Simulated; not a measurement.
# Ag12Ca20, PBEsol: a self-consistent calculation at fixed positions

Program: an electronic-structure code (development build), plane waves with its own PAW datasets. The cell is a crystal's, with a point defect. It was generated, and needn't be a real material.

## Input

Lengths are in Å, energies in eV and positions fractional. Keys for the starting density, mixing and convergence are left out.

```yaml
crystal:
  lattice:
    - [-3.90018, 3.934289, 7.400287]
    - [7.791857, 0.008526, -0.00912]
    - [3.917232, 11.673295, -7.321764]
  atoms:
    - { symbol: Ag, position: [0.385602, 0.25638, 0.869311] }
    - { symbol: Ag, position: [0.819295, 0.248303, 0.343335] }
    - { symbol: Ag, position: [0.095707, 0.716905, 0.613544] }
    - { symbol: Ag, position: [0.583776, 0.736353, 0.128393] }
    - { symbol: Ca, position: [0.977712, 0.027993, 0.009537] }
    - { symbol: Ca, position: [0.469714, 0.993959, 0.483779] }
    - { symbol: Ca, position: [0.250289, 0.517183, 0.261221] }
    - { symbol: Ca, position: [0.793124, 0.521055, 0.75159] }
    - { symbol: Ag, position: [0.463279, 0.433315, 0.445219] }
    - { symbol: Ag, position: [0.958792, 0.480192, 0.922863] }
    - { symbol: Ag, position: [0.214065, 0.117575, 0.207595] }
    - { symbol: Ag, position: [0.739942, 0.168649, 0.716502] }
    - { symbol: Ag, position: [0.032094, 0.629965, 0.082041] }
    - { symbol: Ag, position: [0.560911, 0.616788, 0.576953] }
    - { symbol: Ag, position: [0.299724, 0.855458, 0.327275] }
    - { symbol: Ca, position: [0.792269, 0.839305, 0.788404] }
    - { symbol: Ca, position: [0.051881, 0.333297, 0.763325] }
    - { symbol: Ca, position: [0.521613, 0.252287, 0.273969] }
    - { symbol: Ag, position: [0.309088, 0.508628, 0.004485] }
    - { symbol: Ca, position: [0.793038, 0.49123, 0.49647] }
    - { symbol: Ca, position: [0.377905, 0.987314, 0.086982] }
    - { symbol: Ca, position: [0.910703, 0.983223, 0.574681] }
    - { symbol: Ca, position: [0.183595, 0.88587, 0.847658] }
    - { symbol: Ca, position: [0.638771, 0.80418, 0.344142] }
    - { symbol: Ca, position: [0.166874, 0.514921, 0.498745] }
    - { symbol: Ca, position: [0.656117, 0.611093, 0.985928] }
    - { symbol: Ca, position: [0.422693, 0.719353, 0.753255] }
    - { symbol: Ca, position: [0.965174, 0.701427, 0.255706] }
    - { symbol: Ca, position: [0.38809, 0.211319, 0.646874] }
    - { symbol: Ca, position: [0.857972, 0.185989, 0.144163] }
    - { symbol: Ca, position: [0.141348, 0.080837, 0.412536] }
    - { symbol: Ca, position: [0.611496, 0.052959, 0.889973] }
kpoints:
  mp_grid: { grid: [2, 3, 2], shift: [0.0, 0.0, 0.5] }
magnetization:
  spin_polarized: false
scf:
  occupations: { method: methfessel_paxton, width: 0.2542 }
  lower_state_search: "off"
hamiltonian:
  pseudopotentials: { kind: paw }
  xc: pbesol
basis:
  ecutwfc: 420
```

## Result

- Free energy: -126141.3414 eV per cell, -3941.9169 eV per atom (its zero depends on the PAW datasets)
- Energy extrapolated to zero smearing: -126141.3432 eV per cell
- Valence electrons: 428
- k-points at the start of the run: 6
- Spin: not polarised

Electrons near each atom are the smooth valence density's integral over a sphere (radii in Å: Ag 1.40, Ca 1.40). The spheres may overlap, only waves up to 11 Å⁻¹ are summed, and the values aren't ionic charges.

| Atom | Electrons |
|---|---|
| Ag 1 | 18.02 |
| Ag 2 | 18.04 |
| Ag 3 | 18.06 |
| Ag 4 | 18.02 |
| Ca 5 | 8.41 |
| Ca 6 | 8.49 |
| Ca 7 | 8.46 |
| Ca 8 | 8.65 |
| Ag 9 | 18.25 |
| Ag 10 | 18.09 |
| Ag 11 | 18.17 |
| Ag 12 | 18.22 |
| Ag 13 | 18.08 |
| Ag 14 | 18.16 |
| Ag 15 | 18.27 |
| Ca 16 | 8.68 |
| Ca 17 | 8.49 |
| Ca 18 | 8.55 |
| Ag 19 | 17.88 |
| Ca 20 | 8.43 |
| Ca 21 | 8.37 |
| Ca 22 | 8.41 |
| Ca 23 | 8.45 |
| Ca 24 | 8.45 |
| Ca 25 | 8.44 |
| Ca 26 | 8.46 |
| Ca 27 | 8.41 |
| Ca 28 | 8.44 |
| Ca 29 | 8.43 |
| Ca 30 | 8.38 |
| Ca 31 | 8.44 |
| Ca 32 | 8.51 |

Long-wave Fourier components of the smooth valence density, as the integral over the cell of the density times exp(-iG·r), in electrons:

| h k l | d, Å | Re | Im |
|---|---|---|---|
| 0 0 1 | 13.739 | 1.24 | -9.08 |
| 1 0 0 | 8.358 | -11.2 | -16.8 |
| 1 0 -1 | 7.376 | 51.3 | -14.2 |
| 1 0 1 | 6.926 | -7.17 | -4.77 |
| 1 -1 -1 | 6.896 | -6.53 | 13.9 |
| 0 1 0 | 6.883 | -29.4 | 9.29 |
| 0 0 2 | 6.870 | 0.47 | 6.57 |
| 0 1 1 | 6.794 | 3.10 | -13.1 |
| 1 -1 0 | 6.789 | -13.7 | -7.13 |
| 1 -1 -2 | 5.684 | 16.6 | 23.1 |
| 0 1 -1 | 5.667 | -12.4 | 17.7 |
| 0 1 2 | 5.520 | -5.61 | 28.4 |
| 1 -1 1 | 5.508 | -2.16 | 7.57 |
| 1 0 -2 | 5.501 | -13.1 | 3.12 |

This state isn't known to be the ground state.
